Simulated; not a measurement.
# Ca4Sb4In4, r2SCAN: a self-consistent calculation at fixed positions

Program: an electronic-structure code (development build), plane waves with its own PAW datasets. The cell is a known structure type with other elements put in, at an estimated volume, with no exact symmetry. It was generated, and needn't be a real material.

## Input

Lengths are in Å, energies in eV and positions fractional. Keys for the starting density, mixing and convergence are left out.

```yaml
crystal:
  lattice:
    - [8.04585721, -0.01256792, 0.00574257]
    - [-0.00748369, 4.81384266, 0.00493401]
    - [0.00625372, 0.00902317, 8.70671051]
  atoms:
    - { symbol: Ca, position: [0.024013, 0.285569, 0.685645] }
    - { symbol: Ca, position: [0.468396, 0.734281, 0.233153] }
    - { symbol: Ca, position: [0.524199, 0.26491, 0.775205] }
    - { symbol: Ca, position: [0.954779, 0.700747, 0.292754] }
    - { symbol: Sb, position: [0.249495, 0.262254, 0.391008] }
    - { symbol: Sb, position: [0.216911, 0.765612, 0.90136] }
    - { symbol: Sb, position: [0.785938, 0.23316, 0.113253] }
    - { symbol: Sb, position: [0.722853, 0.746578, 0.600119] }
    - { symbol: In, position: [0.133551, 0.248287, 0.069064] }
    - { symbol: In, position: [0.352475, 0.70514, 0.586831] }
    - { symbol: In, position: [0.636198, 0.295126, 0.444536] }
    - { symbol: In, position: [0.847857, 0.836981, 0.987394] }
kpoints:
  mp_grid: { grid: [3, 4, 2], shift: [0.5, 0.0, 0.0] }
magnetization:
  spin_polarized: false
scf:
  occupations: { method: fermi_dirac }
  lower_state_search: "off"
hamiltonian:
  pseudopotentials: { kind: paw }
  xc: r2scan
basis:
  ecutwfc: 500
```

## Result

- Free energy: -55732.6161 eV per cell, -4644.3847 eV per atom (its zero depends on the PAW datasets)
- Energy extrapolated to zero smearing: -55732.5080 eV per cell
- Valence electrons: 152
- k-points at the start of the run: 14
- Spin: not polarised

Electrons near each atom are the smooth valence density's integral over a sphere (radii in Å: Ca 1.40, Sb 1.40, In 1.40). The spheres may overlap, only waves up to 11 Å⁻¹ are summed, and the values aren't ionic charges.

| Atom | Electrons |
|---|---|
| Ca 1 | 8.36 |
| Ca 2 | 8.38 |
| Ca 3 | 8.41 |
| Ca 4 | 8.48 |
| Sb 5 | 13.20 |
| Sb 6 | 13.17 |
| Sb 7 | 13.47 |
| Sb 8 | 13.22 |
| In 9 | 11.58 |
| In 10 | 11.57 |
| In 11 | 11.62 |
| In 12 | 11.84 |

Long-wave Fourier components of the smooth valence density, as its integral over the cell times exp(-iG·r), in electrons:

| h k l | d, Å | Re | Im |
|---|---|---|---|
| 0 0 1 | 8.707 | -2.48 | -4.07 |
| 1 0 0 | 8.046 | 3.33 | 0.83 |
| 1 0 1 | 5.913 | 28.0 | -5.28 |
| 1 0 -1 | 5.905 | 20.6 | 5.53 |
| 0 1 0 | 4.814 | -4.51 | -1.56 |
| 0 0 2 | 4.353 | 14.2 | -9.21 |
| 0 1 1 | 4.216 | 0.02 | 2.00 |
| 0 1 -1 | 4.209 | 27.1 | 0.26 |
| 1 -1 0 | 4.137 | 4.98 | 7.94 |
| 1 1 0 | 4.125 | 4.04 | 0.94 |
| 2 0 0 | 4.023 | -24.2 | -1.84 |
| 1 0 2 | 3.831 | 26.2 | 0.03 |
| 1 0 -2 | 3.826 | -15.9 | 6.97 |
| 1 -1 -1 | 3.738 | -8.37 | 5.71 |

This state isn't known to be the ground state.
